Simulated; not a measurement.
# Bi4La2Au2, PBE: a self-consistent calculation at fixed positions

Program: an electronic-structure code (development build), plane waves with its own PAW datasets. The cell is strained, with displaced atoms. It was generated, and needn't be a real material.

## Input

Lengths are in Å, energies in eV and positions fractional. Keys for the starting density, mixing and convergence are left out.

```yaml
crystal:
  lattice:
    - [4.610219, -0.049276, 0.01754]
    - [-0.049276, 4.677166, -0.053384]
    - [0.037699, -0.114737, 9.886755]
  atoms:
    - { symbol: Bi, position: [0.263915, 0.252977, 0.818074] }
    - { symbol: Bi, position: [0.751626, 0.745676, 0.182426] }
    - { symbol: La, position: [0.735198, 0.751829, 0.76014] }
    - { symbol: La, position: [0.252178, 0.242155, 0.24038] }
    - { symbol: Bi, position: [0.754353, 0.242382, 0.503485] }
    - { symbol: Bi, position: [0.249025, 0.74558, 0.500204] }
    - { symbol: Au, position: [0.742301, 0.256255, 0.997106] }
    - { symbol: Au, position: [0.254983, 0.747278, 0.002132] }
kpoints:
  mp_grid: { grid: [4, 4, 2], shift: [0.0, 0.0, 0.5] }
magnetization:
  spin_polarized: false
scf:
  occupations: { method: fermi_dirac, width: 0.0368 }
  lower_state_search: "off"
hamiltonian:
  pseudopotentials: { kind: paw }
  xc: pbe
basis:
  ecutwfc: 420
```

## Result

- Free energy: -88389.9783 eV per cell, -11048.7473 eV per atom (its zero depends on the PAW datasets)
- Energy extrapolated to zero smearing: -88389.9676 eV per cell
- Valence electrons: 120
- k-points at the start of the run: 16
- Spin: not polarised

Electrons near each atom are the smooth valence density's integral over a sphere (radii in Å: Bi 1.40, La 1.40, Au 1.40). The spheres may overlap, only waves up to 11 Å⁻¹ are summed, and the values aren't ionic charges.

| Atom | Electrons |
|---|---|
| Bi 1 | 12.95 |
| Bi 2 | 12.95 |
| La 3 | 8.25 |
| La 4 | 8.23 |
| Bi 5 | 12.88 |
| Bi 6 | 12.88 |
| Au 7 | 17.89 |
| Au 8 | 17.89 |

Long-wave Fourier components of the smooth valence density, as its integral over the cell times exp(-iG·r), in electrons:

| h k l | d, Å | Re | Im |
|---|---|---|---|
| 0 0 1 | 9.885 | 21.0 | 0.39 |
| 0 0 2 | 4.942 | 25.0 | -0.29 |
| 0 1 0 | 4.675 | -0.73 | 0.03 |
| 1 0 0 | 4.609 | -2.45 | 0.00 |
| 0 1 -1 | 4.264 | -8.59 | 0.14 |
| 0 1 1 | 4.190 | 6.17 | -0.16 |
| 1 0 1 | 4.189 | 4.10 | -1.44 |
| 1 0 -1 | 4.166 | -7.90 | 1.43 |
| 0 1 -2 | 3.436 | -13.4 | -0.01 |
| 1 0 2 | 3.383 | 11.9 | -0.79 |
| 1 0 -2 | 3.359 | -11.4 | 0.65 |
| 0 1 2 | 3.358 | 12.0 | -0.02 |
| 1 -1 0 | 3.318 | -16.2 | -0.38 |
| 0 0 3 | 3.295 | -10.4 | 0.87 |

This state isn't known to be the ground state.
